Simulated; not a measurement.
# HfCs2Cl6, BLYP with spin-orbit coupling: a self-consistent calculation at fixed positions

Program: an electronic-structure code (development build), plane waves with its own PAW datasets. The cell is a known structure type with other elements put in, then strained and with its atoms displaced. It was generated, and needn't be a real material.

## Input

Lengths are in Å, energies in eV and positions fractional. Keys for the starting density, mixing and convergence are left out.

```yaml
crystal:
  lattice:
    - [3.770777, 6.503548, -0.023528]
    - [-3.767511, 6.501662, -0.035542]
    - [0.0094, -0.026685, 5.91443]
  atoms:
    - { symbol: Hf, position: [0.023673, 0.994381, 0.002217] }
    - { symbol: Cs, position: [0.324956, 0.332859, 0.688347] }
    - { symbol: Cs, position: [0.646912, 0.668375, 0.350501] }
    - { symbol: Cl, position: [0.16325, 0.677189, 0.17846] }
    - { symbol: Cl, position: [0.171209, 0.157995, 0.229548] }
    - { symbol: Cl, position: [0.671921, 0.186829, 0.215761] }
    - { symbol: Cl, position: [0.835536, 0.314248, 0.786577] }
    - { symbol: Cl, position: [0.31037, 0.847696, 0.834843] }
    - { symbol: Cl, position: [0.853176, 0.834137, 0.803868] }
kpoints:
  mp_grid: { grid: [3, 3, 3], shift: [0.5, 0.5, 0.5] }
magnetization:
  noncollinear: true
  spin_orbit: true
scf:
  occupations: { method: fermi_dirac }
hamiltonian:
  pseudopotentials: { kind: paw_fr }
  xc: blyp
basis:
  ecutwfc: 420
```

## Result

- Free energy: -33675.7146 eV per cell, -3741.7461 eV per atom (its zero depends on the PAW datasets)
- Energy extrapolated to zero smearing: -33675.7146 eV per cell
- Valence electrons: 86
- k-points at the start of the run: 14
- Spin: spinor wavefunctions, with every site's spin moment under 0.01 μB

Electrons near each atom are the smooth valence density's integral over a sphere (radii in Å: Hf 1.40, Cs 1.40, Cl 1.28). The spheres may overlap, only waves up to 11 Å⁻¹ are summed, and the values aren't ionic charges.

| Atom | Electrons |
|---|---|
| Hf 1 | 24.31 |
| Cs 2 | 6.67 |
| Cs 3 | 6.67 |
| Cl 4 | 6.33 |
| Cl 5 | 6.28 |
| Cl 6 | 6.24 |
| Cl 7 | 6.27 |
| Cl 8 | 6.49 |
| Cl 9 | 6.28 |

Long-wave Fourier components of the smooth valence density, as the integral over the cell of the density times exp(-iG·r), in electrons:

| h k l | d, Å | Re | Im |
|---|---|---|---|
| 1 0 0 | 6.523 | 23.6 | -4.69 |
| 0 1 0 | 6.520 | 23.8 | 0.08 |
| 1 1 0 | 6.502 | 25.5 | -2.94 |
| 0 0 1 | 5.914 | 27.5 | -0.18 |
| 0 1 -1 | 4.397 | 25.1 | 3.07 |
| 1 1 -1 | 4.395 | 27.2 | 0.44 |
| 1 0 -1 | 4.385 | 25.5 | -6.96 |
| 1 0 1 | 4.378 | 24.3 | -3.80 |
| 0 1 1 | 4.365 | 24.6 | 2.43 |
| 1 1 1 | 4.356 | 24.6 | -1.61 |
| 1 -1 0 | 3.769 | 18.8 | -5.07 |
| 2 1 0 | 3.759 | 18.5 | -2.18 |
| 1 2 0 | 3.757 | 18.9 | -2.55 |
| 2 0 0 | 3.262 | 2.29 | -6.08 |

This state isn't known to be the ground state.
